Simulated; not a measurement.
# Li2SnAg, a composed functional: a self-consistent calculation at fixed positions

Program: an electronic-structure code (development build), plane waves with its own PAW datasets. The cell is a known structure type with other elements put in, then strained and with its atoms displaced. It was generated, and needn't be a real material.

## Input

Lengths are in Å, energies in eV and positions fractional. Keys for the starting density, mixing and convergence are left out.

```yaml
crystal:
  lattice:
    - [-0.007839, 3.142897, 3.12438]
    - [3.133467, -0.022463, 3.139004]
    - [3.129172, 3.153226, -0.018168]
  atoms:
    - { symbol: Li, position: [0.496502, 0.482259, 0.522067] }
    - { symbol: Sn, position: [0.021829, 0.960642, 0.995139] }
    - { symbol: Ag, position: [0.739439, 0.743916, 0.734109] }
    - { symbol: Li, position: [0.266143, 0.25571, 0.264134] }
kpoints:
  mp_grid: { grid: [3, 3, 3], shift: [0, 0, 0] }
magnetization:
  spin_polarized: false
scf:
  occupations: { method: fermi_dirac }
hamiltonian:
  pseudopotentials: { kind: paw }
  xc:
    exchange: pbe
    correlation: pbe
    exx: [{ coeff: 0.386, omega: 0.811 }, { coeff: 0.106 }]
basis:
  ecutwfc: 420
```

## Result

The hybrid ran on the mesh above. Its free energy and density were then corrected to a 5×5×5 mesh, by adding the change that a PBE run showed between the two meshes.

- Free energy: -14035.8401 eV per cell, -3508.9600 eV per atom (its zero depends on the PAW datasets)
- Valence electrons: 39
- k-points at the start of the run: 14
- Spin: not polarised

Electrons near each atom are the smooth valence density's integral over a sphere (radii in Å: Li 1.40, Sn 1.40, Ag 1.40). The spheres may overlap, only waves up to 11 Å⁻¹ are summed, and the values aren't ionic charges.

| Atom | Electrons |
|---|---|
| Li 1 | 2.86 |
| Sn 2 | 12.45 |
| Ag 3 | 18.32 |
| Li 4 | 2.95 |

Long-wave Fourier components of the smooth valence density, as the integral over the cell of the density times exp(-iG·r), in electrons:

| h k l | d, Å | Re | Im |
|---|---|---|---|
| 0 1 0 | 3.647 | 6.52 | 14.3 |
| 0 0 1 | 3.641 | 5.80 | 12.7 |
| 1 0 0 | 3.625 | 6.13 | 10.8 |
| 1 1 1 | 3.613 | 10.7 | -10.6 |
| 1 0 1 | 3.159 | -4.43 | -2.95 |
| 1 1 0 | 3.141 | -4.55 | 0.09 |
| 0 1 1 | 3.135 | -4.76 | 0.72 |
| 0 1 -1 | 2.239 | 18.5 | 1.16 |
| 1 -1 0 | 2.230 | 18.2 | -2.19 |
| 1 1 2 | 2.221 | 18.0 | 3.15 |
| 1 0 -1 | 2.220 | 18.4 | -1.07 |
| 1 2 1 | 2.218 | 17.8 | 4.29 |
| 2 1 1 | 2.216 | 18.1 | 2.08 |
| 1 -1 1 | 1.910 | 1.92 | 4.94 |

This state isn't known to be the ground state.
